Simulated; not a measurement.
# NdH2, PBE: a self-consistent calculation at fixed positions

Program: an electronic-structure code (development build), plane waves with its own PAW datasets. The cell matches entry 1538928 of the Crystallography Open Database, at 1.013 times its volume per atom.

## Input

Lengths are in Å, energies in eV and positions fractional. Keys for the starting density, mixing and convergence are left out.

```yaml
crystal:
  lattice:
    - [0.0, 2.73804, 2.73804]
    - [2.73804, 0.0, 2.73804]
    - [2.73804, 2.73804, 0.0]
  atoms:
    - { symbol: Nd, position: [0.0, 0.0, 0.0] }
    - { symbol: H, position: [0.25, 0.25, 0.25] }
    - { symbol: H, position: [0.75, 0.75, 0.75] }
kpoints:
  mp_grid: { grid: [6, 6, 6], shift: [0.0, 0.0, 0.0] }
magnetization:
  spin_polarized: false
scf:
  occupations: { method: fermi_dirac }
  lower_state_search: "off"
hamiltonian:
  pseudopotentials: { kind: paw }
  xc: pbe
basis:
  ecutwfc: 420
```

## Result

- Free energy: -7362.8896 eV per cell, -2454.2965 eV per atom (its zero depends on the PAW datasets)
- Energy extrapolated to zero smearing: -7362.5941 eV per cell
- Valence electrons: 16
- k-points at the start of the run: 16
- Spin: not polarised

Electrons near each atom are the smooth valence density's integral over a sphere (radii in Å: Nd 1.40, H 0.66). The spheres may overlap, only waves up to 11 Å⁻¹ are summed, and the values aren't ionic charges.

| Atom | Electrons |
|---|---|
| Nd 1 | 11.48 |
| H 2 | 0.67 |
| H 3 | 0.67 |

Long-wave Fourier components of the smooth valence density, as its integral over the cell times exp(-iG·r), in electrons:

| h k l | d, Å | Re | Im |
|---|---|---|---|
| 0 0 1 | 3.162 | 6.93 | 0.00 |
| 0 1 0 | 3.162 | 6.93 | 0.00 |
| 1 0 0 | 3.162 | 6.93 | 0.00 |
| 1 1 1 | 3.162 | 6.93 | 0.00 |
| 0 1 1 | 2.738 | 4.40 | 0.00 |
| 1 0 1 | 2.738 | 4.40 | 0.00 |
| 1 1 0 | 2.738 | 4.40 | 0.00 |
| 0 1 -1 | 1.936 | 3.86 | 0.00 |
| 1 0 -1 | 1.936 | 3.86 | 0.00 |
| 1 1 2 | 1.936 | 3.86 | 0.00 |
| 1 2 1 | 1.936 | 3.86 | 0.00 |
| 1 -1 0 | 1.936 | 3.86 | 0.00 |
| 2 1 1 | 1.936 | 3.86 | 0.00 |
| 1 1 -1 | 1.651 | 1.69 | 0.00 |

This state isn't known to be the ground state.
